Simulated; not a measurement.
# SnH6KO6, a composed functional: a self-consistent calculation at fixed positions

Program: an electronic-structure code (development build), plane waves with its own PAW datasets. The cell is a crystal's, with a point defect. It was generated, and needn't be a real material.

## Input

Lengths are in Å, energies in eV and positions fractional. Keys for the starting density, mixing and convergence are left out.

```yaml
crystal:
  lattice:
    - [3.255169, 1.802971, 4.285047]
    - [-3.413865, 1.899248, 4.364003]
    - [0.00403, -3.777405, 4.357761]
  atoms:
    - { symbol: Sn, position: [0.999751, 0.996977, 0.986624] }
    - { symbol: H, position: [0.232295, 0.354779, 0.801641] }
    - { symbol: H, position: [0.789853, 0.224744, 0.367712] }
    - { symbol: H, position: [0.363083, 0.804558, 0.231638] }
    - { symbol: H, position: [0.765406, 0.647823, 0.201546] }
    - { symbol: H, position: [0.188684, 0.76102, 0.631529] }
    - { symbol: H, position: [0.642817, 0.206401, 0.762472] }
    - { symbol: K, position: [0.299453, 0.269437, 0.288669] }
    - { symbol: O, position: [0.301024, 0.177373, 0.801199] }
    - { symbol: O, position: [0.793714, 0.302653, 0.180054] }
    - { symbol: O, position: [0.185291, 0.81409, 0.2816] }
    - { symbol: O, position: [0.699517, 0.817878, 0.208033] }
    - { symbol: O, position: [0.201573, 0.699863, 0.82352] }
    - { symbol: O, position: [0.826783, 0.195856, 0.70174] }
kpoints:
  mp_grid: { grid: [4, 4, 4], shift: [0.0, 0.0, 0.0] }
magnetization:
  spin_polarized: false
scf:
  occupations: { method: tetrahedron }
  lower_state_search: "off"
hamiltonian:
  pseudopotentials: { kind: paw }
  xc:
    exchange: { pbe: { weight: 1.0, kappa: 0.973, mu: 0.1974 } }
    correlation: lyp
basis:
  ecutwfc: 420
```

## Result

- Free energy: -11035.0800 eV per cell, -788.2200 eV per atom (its zero depends on the PAW datasets)
- Valence electrons: 65
- k-points at the start of the run: 36
- Spin: not polarised

Electrons near each atom are the smooth valence density's integral over a sphere (radii in Å: Sn 1.40, H 0.66, K 1.40, O 0.95). The spheres may overlap, only waves up to 11 Å⁻¹ are summed, and the values aren't ionic charges.

| Atom | Electrons |
|---|---|
| Sn 1 | 12.60 |
| H 2 | 1.02 |
| H 3 | 0.95 |
| H 4 | 1.16 |
| H 5 | 1.10 |
| H 6 | 0.84 |
| H 7 | 1.07 |
| K 8 | 7.84 |
| O 9 | 5.81 |
| O 10 | 5.73 |
| O 11 | 5.84 |
| O 12 | 5.81 |
| O 13 | 5.71 |
| O 14 | 5.83 |

Long-wave Fourier components of the smooth valence density, as its integral over the cell times exp(-iG·r), in electrons:

| h k l | d, Å | Re | Im |
|---|---|---|---|
| 0 1 0 | 5.334 | 15.3 | -6.86 |
| 0 0 1 | 5.187 | 14.2 | -6.19 |
| 1 0 0 | 5.142 | 13.0 | -6.70 |
| 1 1 1 | 4.334 | 5.70 | 6.05 |
| 0 1 1 | 4.327 | 13.6 | 3.47 |
| 1 0 1 | 4.301 | 14.1 | 3.89 |
| 1 1 0 | 4.229 | 13.7 | 2.13 |
| 1 -1 0 | 3.333 | 3.75 | -1.49 |
| 0 1 -1 | 3.311 | 3.05 | 0.68 |
| 1 0 -1 | 3.228 | 3.55 | -2.27 |
| 1 2 1 | 2.855 | 1.85 | -2.87 |
| 1 1 2 | 2.830 | 1.67 | -2.82 |
| 1 -1 1 | 2.826 | 5.24 | -4.36 |
| 2 1 1 | 2.788 | 1.44 | -2.37 |

This state isn't known to be the ground state.
